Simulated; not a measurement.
# O6Si2C4B2, a composed functional: a self-consistent calculation at fixed positions

Program: an electronic-structure code (development build), plane waves with its own PAW datasets. The cell is a known structure type with other elements put in, at an estimated volume. It was generated, and needn't be a real material.

## Input

Lengths are in Å, energies in eV and positions fractional. Keys for the starting density, mixing and convergence are left out.

```yaml
crystal:
  lattice:
    - [3.929827, 2.269351, 0.0]
    - [3.929827, -2.269351, 0.0]
    - [2.612335, 0.0, -8.502107]
  atoms:
    - { symbol: O, position: [0.0608, 0.9392, 0.25] }
    - { symbol: O, position: [0.9392, 0.0608, 0.75] }
    - { symbol: Si, position: [0.5, 0.0, 0.0] }
    - { symbol: Si, position: [0.0, 0.5, 0.5] }
    - { symbol: C, position: [0.4378, 0.9356, 0.1814] }
    - { symbol: C, position: [0.0644, 0.5622, 0.3186] }
    - { symbol: C, position: [0.5622, 0.0644, 0.8186] }
    - { symbol: C, position: [0.9356, 0.4378, 0.6814] }
    - { symbol: B, position: [0.7503, 0.2497, 0.25] }
    - { symbol: B, position: [0.2497, 0.7503, 0.75] }
    - { symbol: O, position: [0.5602, 0.7486, 0.7522] }
    - { symbol: O, position: [0.2514, 0.4398, 0.7478] }
    - { symbol: O, position: [0.4398, 0.2514, 0.2478] }
    - { symbol: O, position: [0.7486, 0.5602, 0.2522] }
kpoints:
  mp_grid: { grid: [5, 5, 2], shift: [0.5, 0.5, 0.0] }
magnetization:
  spin_polarized: false
scf:
  occupations: { method: fermi_dirac }
  lower_state_search: "off"
hamiltonian:
  pseudopotentials: { kind: paw }
  xc: { exchange: r2scan, correlation: pbe }
basis:
  ecutwfc: 500
```

## Result

- Free energy: -5974.6639 eV per cell, -426.7617 eV per atom (its zero depends on the PAW datasets)
- Energy extrapolated to zero smearing: -5974.5711 eV per cell
- Valence electrons: 66
- k-points at the start of the run: 18
- Spin: not polarised

Electrons near each atom are the smooth valence density's integral over a sphere (radii in Å: O 0.95, Si 1.40, C 1.06, B 1.15). The spheres may overlap, only waves up to 11 Å⁻¹ are summed, and the values aren't ionic charges.

| Atom | Electrons |
|---|---|
| O 1 | 5.88 |
| O 2 | 5.88 |
| Si 3 | 5.21 |
| Si 4 | 5.21 |
| C 5 | 4.10 |
| C 6 | 4.10 |
| C 7 | 4.10 |
| C 8 | 4.10 |
| B 9 | 4.81 |
| B 10 | 4.81 |
| O 11 | 5.87 |
| O 12 | 5.87 |
| O 13 | 5.87 |
| O 14 | 5.87 |

Long-wave Fourier components of the smooth valence density, as its integral over the cell times exp(-iG·r), in electrons:

| h k l | d, Å | Re | Im |
|---|---|---|---|
| 0 0 2 | 4.251 | -37.0 | 0.00 |
| 0 1 0 | 3.885 | -0.15 | 0.00 |
| 1 0 0 | 3.885 | -0.15 | 0.00 |
| 1 1 0 | 3.756 | -5.46 | 0.00 |
| 1 0 1 | 3.756 | -6.13 | 0.00 |
| 0 1 1 | 3.756 | 6.13 | 0.00 |
| 0 1 -1 | 3.347 | 8.76 | 0.00 |
| 1 0 -1 | 3.347 | -8.76 | 0.00 |
| 1 1 2 | 3.344 | -8.82 | 0.00 |
| 0 1 2 | 3.113 | -0.16 | 0.00 |
| 1 0 2 | 3.113 | -0.16 | 0.00 |
| 0 1 -2 | 2.673 | 0.38 | 0.00 |
| 1 0 -2 | 2.673 | 0.38 | 0.00 |
| 1 1 -2 | 2.477 | 1.49 | 0.00 |

This state isn't known to be the ground state.
